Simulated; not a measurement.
# BErRh3, LDA: a self-consistent calculation at fixed positions

Program: an electronic-structure code (development build), plane waves with its own PAW datasets. The cell is a known structure type with other elements put in, then strained and with its atoms displaced. It was generated, and needn't be a real material.

## Input

Lengths are in Å, energies in eV and positions fractional. Keys for the starting density, mixing and convergence are left out.

```yaml
crystal:
  lattice:
    - [4.195817, 0.010817, -0.000523]
    - [0.010817, 4.151095, 0.03789]
    - [-0.000523, 0.03789, 4.175486]
  atoms:
    - { symbol: B, position: [0.510148, 0.500797, 0.491226] }
    - { symbol: Er, position: [0.013156, 0.977036, 0.023453] }
    - { symbol: Rh, position: [0.99465, 0.533771, 0.483185] }
    - { symbol: Rh, position: [0.485714, 0.010011, 0.527847] }
    - { symbol: Rh, position: [0.511713, 0.521147, 0.988734] }
kpoints:
  mp_grid: { grid: [4, 4, 4], shift: [0.0, 0.0, 0.0] }
magnetization:
  spin_polarized: false
scf:
  occupations: { method: fermi_dirac }
  lower_state_search: "off"
hamiltonian:
  pseudopotentials: { kind: paw }
  xc: lda
basis:
  ecutwfc: 420
```

## Result

- Free energy: -30850.3827 eV per cell, -6170.0765 eV per atom (its zero depends on the PAW datasets)
- Energy extrapolated to zero smearing: -30850.0302 eV per cell
- Valence electrons: 76
- k-points at the start of the run: 36
- Spin: not polarised

Electrons near each atom are the smooth valence density's integral over a sphere (radii in Å: B 1.15, Er 1.40, Rh 1.40). The spheres may overlap, only waves up to 11 Å⁻¹ are summed, and the values aren't ionic charges.

| Atom | Electrons |
|---|---|
| B 1 | 3.45 |
| Er 2 | 20.19 |
| Rh 3 | 16.49 |
| Rh 4 | 16.48 |
| Rh 5 | 16.48 |

Long-wave Fourier components of the smooth valence density, as its integral over the cell times exp(-iG·r), in electrons:

| h k l | d, Å | Re | Im |
|---|---|---|---|
| 1 0 0 | 4.196 | 2.13 | -1.07 |
| 0 0 1 | 4.175 | 2.16 | -0.81 |
| 0 1 0 | 4.151 | 2.32 | 6.21 |
| 0 1 1 | 2.971 | 5.39 | 2.08 |
| 1 0 -1 | 2.960 | 4.85 | 5.82 |
| 1 0 1 | 2.959 | 4.80 | -5.66 |
| 1 1 0 | 2.958 | 5.04 | 0.23 |
| 1 -1 0 | 2.943 | 5.16 | -6.89 |
| 0 1 -1 | 2.917 | 4.23 | 1.72 |
| 1 1 1 | 2.429 | 37.2 | -4.11 |
| 1 -1 -1 | 2.421 | 36.7 | 3.02 |
| 1 1 -1 | 2.399 | 35.8 | -0.38 |
| 1 -1 1 | 2.391 | 35.3 | -0.58 |
| 2 0 0 | 2.098 | 32.4 | -1.13 |

This state isn't known to be the ground state.
